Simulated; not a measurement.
# CdMgC2O6, PBE: a self-consistent calculation at fixed positions

Program: an electronic-structure code (development build), plane waves with its own PAW datasets. The cell matches entry 9000106 of the Crystallography Open Database, at 1.009 times its volume per atom.

## Input

Lengths are in Å, energies in eV and positions fractional. Keys for the starting density, mixing and convergence are left out.

```yaml
crystal:
  lattice:
    - [2.395407, 4.148963, 0.0]
    - [-2.395407, 4.148963, 0.0]
    - [0.0, -2.765975, 5.228747]
  atoms:
    - { symbol: Cd, position: [0.0, 0.0, 0.0] }
    - { symbol: Mg, position: [0.5, 0.5, 0.5] }
    - { symbol: C, position: [0.2435, 0.2435, 0.7305] }
    - { symbol: C, position: [0.7565, 0.7565, 0.2695] }
    - { symbol: O, position: [0.7618, 0.7662, 0.8367] }
    - { symbol: O, position: [0.3087, 0.7618, 0.8367] }
    - { symbol: O, position: [0.7662, 0.3087, 0.8367] }
    - { symbol: O, position: [0.2382, 0.2338, 0.1633] }
    - { symbol: O, position: [0.6913, 0.2382, 0.1633] }
    - { symbol: O, position: [0.2338, 0.6913, 0.1633] }
kpoints:
  mp_grid: { grid: [5, 5, 4], shift: [0.5, 0.5, 0.5] }
magnetization:
  spin_polarized: false
scf:
  occupations: { method: cold, width: 0.0191 }
  lower_state_search: "off"
hamiltonian:
  pseudopotentials: { kind: paw }
  xc: pbe
basis:
  ecutwfc: 420
```

## Result

- Free energy: -14047.6368 eV per cell, -1404.7637 eV per atom (its zero depends on the PAW datasets)
- Energy extrapolated to zero smearing: -14047.6368 eV per cell
- Valence electrons: 74
- k-points at the start of the run: 50
- Spin: not polarised

Electrons near each atom are the smooth valence density's integral over a sphere (radii in Å: Cd 1.40, Mg 1.40, C 1.06, O 0.95). The spheres may overlap, only waves up to 11 Å⁻¹ are summed, and the values aren't ionic charges.

| Atom | Electrons |
|---|---|
| Cd 1 | 22.69 |
| Mg 2 | 9.16 |
| C 3 | 2.80 |
| C 4 | 2.80 |
| O 5 | 5.67 |
| O 6 | 5.67 |
| O 7 | 5.67 |
| O 8 | 5.67 |
| O 9 | 5.67 |
| O 10 | 5.67 |

Long-wave Fourier components of the smooth valence density, as its integral over the cell times exp(-iG·r), in electrons:

| h k l | d, Å | Re | Im |
|---|---|---|---|
| 0 0 1 | 5.229 | 24.7 | 0.00 |
| 1 0 0 | 4.011 | 5.91 | 0.00 |
| 0 1 0 | 4.011 | 5.91 | 0.00 |
| 1 1 -1 | 4.011 | 5.91 | 0.00 |
| 1 0 -1 | 3.667 | 25.4 | 0.00 |
| 0 1 -1 | 3.667 | 25.4 | 0.00 |
| 1 1 0 | 3.667 | 25.4 | 0.00 |
| 1 0 1 | 2.850 | 14.7 | 0.00 |
| 0 1 1 | 2.850 | 14.7 | 0.00 |
| 1 1 -2 | 2.850 | 14.7 | 0.00 |
| 0 0 2 | 2.614 | 4.07 | 0.00 |
| 1 0 -2 | 2.502 | 13.5 | 0.00 |
| 0 1 -2 | 2.502 | 13.5 | 0.00 |
| 1 1 1 | 2.502 | 13.4 | 0.00 |

This state isn't known to be the ground state.
